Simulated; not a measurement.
# YbS, LDA: a self-consistent calculation at fixed positions

Program: an electronic-structure code (development build), plane waves with its own PAW datasets. The cell is a known structure type with other elements put in, then strained and with its atoms displaced. It was generated, and needn't be a real material.

## Input

Lengths are in Å, energies in eV and positions fractional. Keys for the starting density, mixing and convergence are left out.

```yaml
crystal:
  lattice:
    - [-0.046288, 2.885752, 2.872678]
    - [2.823938, 0.037858, 2.788532]
    - [2.837777, 2.815445, 0.024018]
  atoms:
    - { symbol: Yb, position: [0.524052, 0.528851, 0.442309] }
    - { symbol: S, position: [0.042716, 0.983014, 0.994883] }
kpoints:
  mp_grid: { grid: [5, 6, 6], shift: [0.0, 0.5, 0.5] }
magnetization:
  spin_polarized: true
scf:
  occupations: { method: fermi_dirac }
hamiltonian:
  pseudopotentials: { kind: paw }
  xc: lda
basis:
  ecutwfc: 420
```

## Result

- Free energy: -14434.5487 eV per cell, -7217.2744 eV per atom (its zero depends on the PAW datasets)
- Energy extrapolated to zero smearing: -14434.5207 eV per cell
- Valence electrons: 30
- k-points at the start of the run: 90
- Spin: collinear, with every site's spin moment under 0.01 μB

Electrons near each atom are the smooth valence density's integral over a sphere (radii in Å: Yb 1.40, S 1.32). The spheres may overlap, only waves up to 11 Å⁻¹ are summed, and the values aren't ionic charges.

| Atom | Electrons |
|---|---|
| Yb 1 | 22.10 |
| S 2 | 5.40 |

Long-wave Fourier components of the smooth valence density, as its integral over the cell times exp(-iG·r), in electrons:

| h k l | d, Å | Re | Im |
|---|---|---|---|
| 1 0 0 | 3.351 | -14.2 | 1.78 |
| 1 1 1 | 3.279 | -14.3 | -0.93 |
| 0 0 1 | 3.241 | -13.1 | -6.03 |
| 0 1 0 | 3.220 | -13.9 | 3.43 |
| 0 1 1 | 2.853 | 18.1 | 3.22 |
| 1 0 1 | 2.830 | 17.9 | 2.77 |
| 1 1 0 | 2.817 | 17.3 | -5.55 |
| 2 1 1 | 2.035 | 12.8 | -1.80 |
| 1 0 -1 | 2.026 | 11.3 | -6.19 |
| 1 -1 0 | 2.020 | 12.8 | 0.05 |
| 1 1 2 | 1.999 | 11.8 | 4.48 |
| 1 2 1 | 1.984 | 12.5 | -1.80 |
| 0 1 -1 | 1.959 | 10.7 | -5.97 |
| 1 -1 -1 | 1.739 | -9.27 | 3.17 |

This state isn't known to be the ground state.
